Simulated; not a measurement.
# Bi, PBE: a self-consistent calculation at fixed positions

Program: an electronic-structure code (development build), plane waves with its own PAW datasets. The system is an isolated atom, molecule or cluster in a periodic box.

## Input

Lengths are in Å, energies in eV and positions fractional. Keys for the starting density, mixing and convergence are left out.

```yaml
crystal:
  lattice:
    - [9.219401, 0.0, 0.0]
    - [0.0, 8.995077, 0.0]
    - [0.0, 0.0, 9.847984]
  atoms:
    - { symbol: Bi, position: [0.971944, 0.024267, 0.43182] }
kpoints:
  mp_grid: { grid: [1, 1, 1], shift: [0.0, 0.0, 0.0] }
magnetization:
  spin_polarized: false
scf:
  occupations: { method: gaussian, width: 0.1598 }
  lower_state_search: "off"
hamiltonian:
  pseudopotentials: { kind: paw }
  xc: pbe
basis:
  ecutwfc: 420
```

## Result

- Free energy: -12392.9361 eV per cell, -12392.9361 eV per atom (its zero depends on the PAW datasets)
- Energy extrapolated to zero smearing: -12392.8009 eV per cell
- Valence electrons: 15
- k-points at the start of the run: 1
- Spin: not polarised

Electrons near each atom are the smooth valence density's integral over a sphere (radii in Å: Bi 1.40). The spheres may overlap, only waves up to 11 Å⁻¹ are summed, and the values aren't ionic charges.

| Atom | Electrons |
|---|---|
| Bi 1 | 12.65 |

Long-wave Fourier components of the smooth valence density, as its integral over the cell times exp(-iG·r), in electrons:

| h k l | d, Å | Re | Im |
|---|---|---|---|
| 0 0 1 | 9.848 | -12.7 | -5.78 |
| 1 0 0 | 9.219 | 13.6 | 2.42 |
| 0 1 0 | 8.995 | 13.6 | -2.09 |
| 1 0 1 | 6.730 | -10.6 | -7.31 |
| 1 0 -1 | 6.730 | -12.4 | 3.21 |
| 0 1 1 | 6.642 | -12.3 | -3.49 |
| 0 1 -1 | 6.642 | -10.7 | 7.03 |
| 1 1 0 | 6.438 | 12.7 | 0.30 |
| 1 -1 0 | 6.438 | 12.0 | 4.10 |
| 1 1 1 | 5.389 | -10.7 | -5.19 |
| 1 1 -1 | 5.389 | -10.9 | 4.68 |
| 1 -1 1 | 5.389 | -8.64 | -8.16 |
| 1 -1 -1 | 5.389 | -11.8 | 1.18 |
| 0 0 2 | 4.924 | 7.46 | 8.61 |

This state isn't known to be the ground state.
